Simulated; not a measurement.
# Mn2C2, r2SCAN: a self-consistent calculation at fixed positions

Program: an electronic-structure code (development build), plane waves with its own PAW datasets. The cell is a known structure type with other elements put in, then strained and with its atoms displaced. It was generated, and needn't be a real material.

## Input

Lengths are in Å, energies in eV and positions fractional. Keys for the starting density, mixing and convergence are left out.

```yaml
crystal:
  lattice:
    - [3.632723, 0.042001, -0.049052]
    - [0.042001, 3.521068, -0.05096]
    - [-0.046354, -0.048157, 3.338555]
  atoms:
    - { symbol: Mn, position: [0.053925, 0.491223, 0.562216] }
    - { symbol: Mn, position: [0.552511, 0.978983, 0.486185] }
    - { symbol: C, position: [0.023554, 0.994988, 0.999922] }
    - { symbol: C, position: [0.510439, 0.553424, 0.006244] }
kpoints:
  mp_grid: { grid: [5, 5, 5], shift: [0.0, 0.0, 0.5] }
magnetization:
  spin_polarized: false
scf:
  occupations: { method: gaussian, width: 0.16 }
  lower_state_search: "off"
hamiltonian:
  pseudopotentials: { kind: paw }
  xc: r2scan
basis:
  ecutwfc: 500
```

## Result

- Free energy: -8303.0252 eV per cell, -2075.7563 eV per atom (its zero depends on the PAW datasets)
- Energy extrapolated to zero smearing: -8302.9822 eV per cell
- Valence electrons: 38
- k-points at the start of the run: 63
- Spin: not polarised

Electrons near each atom are the smooth valence density's integral over a sphere (radii in Å: Mn 1.40, C 1.06). The spheres may overlap, only waves up to 11 Å⁻¹ are summed, and the values aren't ionic charges.

| Atom | Electrons |
|---|---|
| Mn 1 | 14.59 |
| Mn 2 | 14.59 |
| C 3 | 3.37 |
| C 4 | 3.39 |

Long-wave Fourier components of the smooth valence density, as its integral over the cell times exp(-iG·r), in electrons:

| h k l | d, Å | Re | Im |
|---|---|---|---|
| 1 0 0 | 3.631 | -0.05 | -0.32 |
| 0 1 0 | 3.519 | 0.06 | 1.85 |
| 0 0 1 | 3.337 | -16.2 | 3.18 |
| 1 1 0 | 2.557 | -14.5 | 3.49 |
| 1 -1 0 | 2.499 | -13.1 | 7.81 |
| 1 0 -1 | 2.490 | -0.81 | -4.46 |
| 0 1 -1 | 2.456 | -0.83 | 4.06 |
| 1 0 1 | 2.425 | 2.07 | 3.81 |
| 0 1 1 | 2.388 | -0.18 | -4.30 |
| 1 1 -1 | 2.069 | 17.4 | -1.89 |
| 1 -1 1 | 2.002 | 14.4 | -7.97 |
| 1 -1 -1 | 1.998 | 15.9 | -3.75 |
| 1 1 1 | 1.992 | 15.2 | -6.04 |
| 2 0 0 | 1.815 | 12.2 | -8.68 |

This state isn't known to be the ground state.
